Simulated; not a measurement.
# SnMg2, PBE: a self-consistent calculation at fixed positions

Program: an electronic-structure code (development build), plane waves with its own PAW datasets. The cell is strained, with displaced atoms. It was generated, and needn't be a real material.

## Input

Lengths are in Å, energies in eV and positions fractional. Keys for the starting density, mixing and convergence are left out.

```yaml
crystal:
  lattice:
    - [-0.007573, 3.445481, 3.453606]
    - [3.438838, -0.009609, 3.455642]
    - [3.41689, 3.42557, 0.012339]
  atoms:
    - { symbol: Sn, position: [0.990666, 0.994868, 0.007859] }
    - { symbol: Mg, position: [0.249727, 0.266272, 0.230612] }
    - { symbol: Mg, position: [0.772747, 0.730254, 0.744392] }
kpoints:
  mp_grid: { grid: [5, 5, 5], shift: [0.5, 0.0, 0.5] }
magnetization:
  spin_polarized: false
scf:
  occupations: { method: fermi_dirac }
  lower_state_search: "off"
hamiltonian:
  pseudopotentials: { kind: paw }
  xc: pbe
basis:
  ecutwfc: 420
```

## Result

- Free energy: -9872.3763 eV per cell, -3290.7921 eV per atom (its zero depends on the PAW datasets)
- Energy extrapolated to zero smearing: -9872.3719 eV per cell
- Valence electrons: 34
- k-points at the start of the run: 63
- Spin: not polarised

Electrons near each atom are the smooth valence density's integral over a sphere (radii in Å: Sn 1.40, Mg 1.40). The spheres may overlap, only waves up to 11 Å⁻¹ are summed, and the values aren't ionic charges.

| Atom | Electrons |
|---|---|
| Sn 1 | 12.38 |
| Mg 2 | 8.82 |
| Mg 3 | 8.82 |

Long-wave Fourier components of the smooth valence density, as its integral over the cell times exp(-iG·r), in electrons:

| h k l | d, Å | Re | Im |
|---|---|---|---|
| 0 1 0 | 3.985 | 8.32 | 0.31 |
| 1 0 0 | 3.982 | 11.2 | 0.52 |
| 1 1 1 | 3.970 | 10.0 | 0.42 |
| 0 0 1 | 3.951 | 10.7 | -0.45 |
| 1 1 0 | 3.448 | -5.76 | 1.74 |
| 1 0 1 | 3.440 | -5.68 | -0.03 |
| 0 1 1 | 3.432 | -5.68 | -1.49 |
| 1 -1 0 | 2.440 | 19.1 | -0.86 |
| 2 1 1 | 2.439 | 19.3 | -0.01 |
| 1 2 1 | 2.438 | 19.2 | 0.86 |
| 0 1 -1 | 2.432 | 19.1 | -0.33 |
| 1 0 -1 | 2.427 | 19.1 | -1.21 |
| 1 1 2 | 2.419 | 19.2 | 1.19 |
| 2 2 1 | 2.081 | 4.87 | 0.75 |

This state isn't known to be the ground state.
